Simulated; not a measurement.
# Mg7F16, r2SCAN: a self-consistent calculation at fixed positions

Program: an electronic-structure code (development build), plane waves with its own PAW datasets. The cell is a crystal's, with a point defect. It was generated, and needn't be a real material.

## Input

Lengths are in Å, energies in eV and positions fractional. Keys for the starting density, mixing and convergence are left out.

```yaml
crystal:
  lattice:
    - [4.65105705, 4.65105705, 0.0]
    - [-4.65105705, 4.65105705, 0.0]
    - [0.0, 0.0, 6.13939531]
  atoms:
    - { symbol: Mg, position: [0.0, 0.0, 0.5] }
    - { symbol: Mg, position: [0.5, 0.5, 0.0] }
    - { symbol: Mg, position: [0.5, 0.5, 0.5] }
    - { symbol: Mg, position: [0.5, 0.0, 0.25] }
    - { symbol: Mg, position: [0.5, 0.0, 0.75] }
    - { symbol: Mg, position: [0.0, 0.5, 0.25] }
    - { symbol: Mg, position: [0.0, 0.5, 0.75] }
    - { symbol: F, position: [0.304, 0.0, 0.0], spin: 0.3333 }
    - { symbol: F, position: [0.304, 0.0, 0.5] }
    - { symbol: F, position: [0.804, 0.5, 0.0] }
    - { symbol: F, position: [0.804, 0.5, 0.5] }
    - { symbol: F, position: [0.696, 0.0, 0.0], spin: 0.3333 }
    - { symbol: F, position: [0.696, 0.0, 0.5] }
    - { symbol: F, position: [0.196, 0.5, 0.0] }
    - { symbol: F, position: [0.196, 0.5, 0.5] }
    - { symbol: F, position: [0.5, 0.696, 0.25] }
    - { symbol: F, position: [0.5, 0.696, 0.75] }
    - { symbol: F, position: [0.0, 0.196, 0.25], spin: 0.3333 }
    - { symbol: F, position: [0.0, 0.196, 0.75], spin: 0.3333 }
    - { symbol: F, position: [0.5, 0.304, 0.25] }
    - { symbol: F, position: [0.5, 0.304, 0.75] }
    - { symbol: F, position: [0.0, 0.804, 0.25], spin: 0.3333 }
    - { symbol: F, position: [0.0, 0.804, 0.75], spin: 0.3333 }
kpoints:
  mp_grid: { grid: [3, 3, 3], shift: [0.5, 0.5, 0.5] }
magnetization:
  spin_polarized: true
scf:
  occupations: { method: fermi_dirac }
hamiltonian:
  pseudopotentials: { kind: paw }
  xc: r2scan
basis:
  ecutwfc: 500
```

## Result

- Free energy: -26472.2246 eV per cell, -1150.9663 eV per atom (its zero depends on the PAW datasets)
- Energy extrapolated to zero smearing: -26472.0756 eV per cell
- Valence electrons: 182
- k-points at the start of the run: 8
- Spin: collinear
- Total spin moment of the cell: about 2.0 μB

Electrons near each atom are the smooth valence density's integral over a sphere (radii in Å: Mg 1.40, F 0.96). The spheres may overlap, only waves up to 11 Å⁻¹ are summed, and the values aren't ionic charges. The spin moments are the program's own, from other spheres that don't overlap.

| Atom | Electrons | Spin moment, μB |
|---|---|---|
| Mg 1 | 9.73 | 0.00 |
| Mg 2 | 9.76 | 0.00 |
| Mg 3 | 9.76 | 0.00 |
| Mg 4 | 9.76 | 0.00 |
| Mg 5 | 9.76 | 0.00 |
| Mg 6 | 9.76 | 0.00 |
| Mg 7 | 9.76 | 0.00 |
| F 8 | 6.62 | 0.31 |
| F 9 | 6.79 | 0.03 |
| F 10 | 6.79 | 0.03 |
| F 11 | 6.79 | 0.03 |
| F 12 | 6.62 | 0.31 |
| F 13 | 6.79 | 0.03 |
| F 14 | 6.79 | 0.03 |
| F 15 | 6.79 | 0.03 |
| F 16 | 6.80 | 0.01 |
| F 17 | 6.80 | 0.01 |
| F 18 | 6.64 | 0.27 |
| F 19 | 6.64 | 0.27 |
| F 20 | 6.80 | 0.01 |
| F 21 | 6.80 | 0.01 |
| F 22 | 6.64 | 0.27 |
| F 23 | 6.64 | 0.27 |

Long-wave Fourier components of the smooth valence density, as its integral over the cell times exp(-iG·r), in electrons:

| h k l | d, Å | Re | Im |
|---|---|---|---|
| 0 1 0 | 6.578 | -8.94 | 0.00 |
| 1 0 0 | 6.578 | -8.89 | 0.00 |
| 0 0 1 | 6.139 | -8.74 | 0.00 |
| 1 1 0 | 4.651 | -8.17 | 0.00 |
| 1 -1 0 | 4.651 | -8.17 | 0.00 |
| 0 1 1 | 4.488 | -8.18 | 0.00 |
| 0 1 -1 | 4.488 | -8.18 | 0.00 |
| 1 0 1 | 4.488 | -8.02 | 0.00 |
| 1 0 -1 | 4.488 | -8.02 | 0.00 |
| 1 1 1 | 3.707 | -7.57 | 0.00 |
| 1 1 -1 | 3.707 | -7.57 | 0.00 |
| 1 -1 1 | 3.707 | -7.57 | 0.00 |
| 1 -1 -1 | 3.707 | -7.57 | 0.00 |
| 0 2 0 | 3.289 | 61.4 | 0.00 |

This state isn't known to be the ground state.
